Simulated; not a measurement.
# BeK4P2, PBE: a self-consistent calculation at fixed positions

Program: an electronic-structure code (development build), plane waves with its own PAW datasets. The cell is a known structure type with other elements put in, then strained and with its atoms displaced. It was generated, and needn't be a real material.

## Input

Lengths are in Å, energies in eV and positions fractional. Keys for the starting density, mixing and convergence are left out.

```yaml
crystal:
  lattice:
    - [2.760357, 4.778369, -0.000227]
    - [-2.761861, 4.779238, 0.005426]
    - [-0.008058, -3.181322, 8.399246]
  atoms:
    - { symbol: Be, position: [0.026491, 0.962895, 0.018677] }
    - { symbol: K, position: [0.39502, 0.386048, 0.142308] }
    - { symbol: K, position: [0.601504, 0.672313, 0.884612] }
    - { symbol: P, position: [0.114498, 0.108705, 0.237842] }
    - { symbol: P, position: [0.957774, 0.906911, 0.770416] }
    - { symbol: K, position: [0.178296, 0.278323, 0.63123] }
    - { symbol: K, position: [0.812516, 0.762738, 0.374225] }
kpoints:
  mp_grid: { grid: [4, 4, 2], shift: [0.5, 0.0, 0.0] }
magnetization:
  spin_polarized: false
scf:
  occupations: { method: fermi_dirac }
  lower_state_search: "off"
hamiltonian:
  pseudopotentials: { kind: paw }
  xc: pbe
basis:
  ecutwfc: 420
```

## Result

- Free energy: -7757.4626 eV per cell, -1108.2089 eV per atom (its zero depends on the PAW datasets)
- Energy extrapolated to zero smearing: -7757.4622 eV per cell
- Valence electrons: 48
- k-points at the start of the run: 16
- Spin: not polarised

Electrons near each atom are the smooth valence density's integral over a sphere (radii in Å: Be 1.31, K 1.40, P 1.39). The spheres may overlap, only waves up to 11 Å⁻¹ are summed, and the values aren't ionic charges.

| Atom | Electrons |
|---|---|
| Be 1 | 2.20 |
| K 2 | 7.86 |
| K 3 | 7.86 |
| P 4 | 4.54 |
| P 5 | 4.41 |
| K 6 | 7.86 |
| K 7 | 7.85 |

Long-wave Fourier components of the smooth valence density, as its integral over the cell times exp(-iG·r), in electrons:

| h k l | d, Å | Re | Im |
|---|---|---|---|
| 0 0 1 | 8.401 | 2.62 | -0.92 |
| 0 1 0 | 4.700 | -1.88 | 1.61 |
| 1 0 0 | 4.696 | 2.19 | -1.61 |
| 1 1 -1 | 4.694 | 3.43 | -1.03 |
| 1 0 -1 | 4.472 | -9.00 | -1.51 |
| 1 1 0 | 4.470 | -7.99 | 0.39 |
| 0 1 -1 | 4.468 | -1.57 | 1.12 |
| 0 0 2 | 4.200 | -6.66 | 0.21 |
| 0 1 1 | 3.813 | -4.66 | 2.10 |
| 1 0 1 | 3.806 | -8.61 | 1.21 |
| 1 1 -2 | 3.805 | -7.68 | 0.24 |
| 1 0 -2 | 3.471 | 14.4 | 2.63 |
| 1 1 1 | 3.470 | 15.2 | -2.24 |
| 0 1 -2 | 3.465 | 18.0 | -0.89 |

This state isn't known to be the ground state.
